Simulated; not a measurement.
# Se8Na4Ga4, r2SCAN: a self-consistent calculation at fixed positions

Program: an electronic-structure code (development build), plane waves with its own PAW datasets. The cell is a known structure type with other elements put in, at an estimated volume. It was generated, and needn't be a real material. It carries a charge of +1 e.

## Input

Lengths are in Å, energies in eV and positions fractional. Keys for the starting density, mixing and convergence are left out.

```yaml
crystal:
  lattice:
    - [4.214226, 0.0, 4.205985]
    - [0.0, 11.473123, 0.0]
    - [-3.785765, 0.0, 4.205985]
  atoms:
    - { symbol: Se, position: [0.5922, 0.1242, 0.2247] }
    - { symbol: Se, position: [0.4078, 0.6242, 0.2753] }
    - { symbol: Se, position: [0.4078, 0.8758, 0.7753] }
    - { symbol: Se, position: [0.5922, 0.3758, 0.7247] }
    - { symbol: Na, position: [0.5095, 0.1246, 0.7313] }
    - { symbol: Na, position: [0.4905, 0.6246, 0.7687] }
    - { symbol: Na, position: [0.4905, 0.8754, 0.2687] }
    - { symbol: Na, position: [0.5095, 0.3754, 0.2313] }
    - { symbol: Se, position: [0.0232, 0.1607, 0.6303] }
    - { symbol: Se, position: [0.9768, 0.6607, 0.8697] }
    - { symbol: Se, position: [0.9768, 0.8393, 0.3697] }
    - { symbol: Se, position: [0.0232, 0.3393, 0.1303] }
    - { symbol: Ga, position: [0.9606, 0.1416, 0.2221] }
    - { symbol: Ga, position: [0.0394, 0.6416, 0.2779] }
    - { symbol: Ga, position: [0.0394, 0.8584, 0.7779] }
    - { symbol: Ga, position: [0.9606, 0.3584, 0.7221] }
kpoints:
  mp_grid: { grid: [3, 2, 3], shift: [0.5, 0.0, 0.5] }
magnetization:
  spin_polarized: false
scf:
  occupations: { method: gaussian, width: 0.0152 }
  lower_state_search: "off"
hamiltonian:
  pseudopotentials: { kind: paw }
  xc: r2scan
total_charge: 1
basis:
  ecutwfc: 500
```

## Result

- Free energy: -64955.4159 eV per cell, -4059.7135 eV per atom (its zero depends on the PAW datasets)
- Energy extrapolated to zero smearing: -64955.4148 eV per cell
- Valence electrons: 215
- k-points at the start of the run: 10
- Spin: not polarised

Electrons near each atom are the smooth valence density's integral over a sphere (radii in Å: Se 1.40, Na 1.40, Ga 1.40). The spheres may overlap, only waves up to 11 Å⁻¹ are summed, and the values aren't ionic charges.

| Atom | Electrons |
|---|---|
| Se 1 | 15.11 |
| Se 2 | 15.11 |
| Se 3 | 15.11 |
| Se 4 | 15.11 |
| Na 5 | 8.26 |
| Na 6 | 8.26 |
| Na 7 | 8.26 |
| Na 8 | 8.26 |
| Se 9 | 15.06 |
| Se 10 | 15.06 |
| Se 11 | 15.06 |
| Se 12 | 15.06 |
| Ga 13 | 12.16 |
| Ga 14 | 12.16 |
| Ga 15 | 12.16 |
| Ga 16 | 12.16 |

Long-wave Fourier components of the smooth valence density, as the integral over the cell of the density times exp(-iG·r), in electrons:

| h k l | d, Å | Re | Im |
|---|---|---|---|
| 1 0 0 | 5.946 | 20.6 | 0.00 |
| 0 2 0 | 5.737 | -33.6 | 0.00 |
| 1 1 0 | 5.279 | 24.7 | 0.00 |
| 1 -1 0 | 5.279 | -24.7 | 0.00 |
| 0 1 1 | 5.070 | -11.7 | 0.00 |
| 0 1 -1 | 5.070 | -11.7 | 0.00 |
| 1 2 0 | 4.128 | -31.2 | 0.00 |
| 1 -2 0 | 4.128 | -31.2 | 0.00 |
| 0 2 1 | 4.026 | -27.1 | 0.00 |
| 0 2 -1 | 4.026 | 27.1 | 0.00 |
| 1 1 1 | 3.949 | 11.2 | 0.00 |
| 1 -1 1 | 3.949 | 11.2 | 0.00 |
| 1 1 -1 | 3.773 | -42.9 | 0.00 |
| 1 -1 -1 | 3.773 | -42.9 | 0.00 |

This state isn't known to be the ground state.
